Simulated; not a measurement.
# O2S6Na6P2, PBE: a self-consistent calculation at fixed positions

Program: an electronic-structure code (development build), plane waves with its own PAW datasets. The cell matches entry 1533013 of the Crystallography Open Database, at 1.026 times its volume per atom.

## Input

Lengths are in Å, energies in eV and positions fractional. Keys for the starting density, mixing and convergence are left out.

```yaml
crystal:
  lattice:
    - [4.79635, 5.823048, 0.0]
    - [4.79635, -5.823048, 0.0]
    - [0.0, 0.0, -5.983573]
  atoms:
    - { symbol: O, position: [0.803, 0.197, 0.3886] }
    - { symbol: O, position: [0.197, 0.803, 0.8886] }
    - { symbol: S, position: [0.6191, 0.3809, 0.7279] }
    - { symbol: S, position: [0.3809, 0.6191, 0.2279] }
    - { symbol: Na, position: [0.315, 0.0834, 0.7505] }
    - { symbol: Na, position: [0.685, 0.9166, 0.2505] }
    - { symbol: Na, position: [0.9166, 0.685, 0.7505] }
    - { symbol: Na, position: [0.0834, 0.315, 0.2505] }
    - { symbol: S, position: [0.6894, 0.9548, 0.7747] }
    - { symbol: S, position: [0.3106, 0.0452, 0.2747] }
    - { symbol: S, position: [0.0452, 0.3106, 0.7747] }
    - { symbol: S, position: [0.9548, 0.6894, 0.2747] }
    - { symbol: P, position: [0.794, 0.206, 0.645] }
    - { symbol: P, position: [0.206, 0.794, 0.145] }
    - { symbol: Na, position: [0.3684, 0.6316, 0.7062] }
    - { symbol: Na, position: [0.6316, 0.3684, 0.2062] }
kpoints:
  mp_grid: { grid: [3, 3, 3], shift: [0.0, 0.0, 0.5] }
magnetization:
  spin_polarized: false
scf:
  occupations: { method: fermi_dirac }
  lower_state_search: "off"
hamiltonian:
  pseudopotentials: { kind: paw }
  xc: pbe
basis:
  ecutwfc: 420
```

## Result

- Free energy: -16991.9008 eV per cell, -1061.9938 eV per atom (its zero depends on the PAW datasets)
- Energy extrapolated to zero smearing: -16991.9008 eV per cell
- Valence electrons: 112
- k-points at the start of the run: 8
- Spin: not polarised

Electrons near each atom are the smooth valence density's integral over a sphere (radii in Å: O 0.95, S 1.32, Na 1.40, P 1.39). The spheres may overlap, only waves up to 11 Å⁻¹ are summed, and the values aren't ionic charges.

| Atom | Electrons |
|---|---|
| O 1 | 5.88 |
| O 2 | 5.88 |
| S 3 | 5.45 |
| S 4 | 5.45 |
| Na 5 | 8.29 |
| Na 6 | 8.29 |
| Na 7 | 8.29 |
| Na 8 | 8.29 |
| S 9 | 5.46 |
| S 10 | 5.46 |
| S 11 | 5.46 |
| S 12 | 5.46 |
| P 13 | 6.53 |
| P 14 | 6.53 |
| Na 15 | 8.26 |
| Na 16 | 8.26 |

Long-wave Fourier components of the smooth valence density, as the integral over the cell of the density times exp(-iG·r), in electrons:

| h k l | d, Å | Re | Im |
|---|---|---|---|
| 0 1 0 | 7.404 | 1.10 | 0.00 |
| 1 0 0 | 7.404 | 1.10 | 0.00 |
| 1 -1 0 | 5.823 | -13.9 | 0.00 |
| 1 1 0 | 4.796 | 5.63 | 0.00 |
| 0 1 1 | 4.654 | -7.67 | 8.29 |
| 0 1 -1 | 4.654 | 7.67 | 8.29 |
| 1 0 1 | 4.654 | 7.67 | -8.29 |
| 1 0 -1 | 4.654 | -7.67 | -8.29 |
| 1 -1 1 | 4.173 | 9.52 | -7.29 |
| 1 -1 -1 | 4.173 | -9.52 | -7.29 |
| 0 2 0 | 3.702 | -14.2 | 0.00 |
| 2 0 0 | 3.702 | -14.2 | 0.00 |
| 1 -2 0 | 3.599 | -5.93 | 0.00 |
| 2 -1 0 | 3.599 | -5.93 | 0.00 |

This state isn't known to be the ground state.
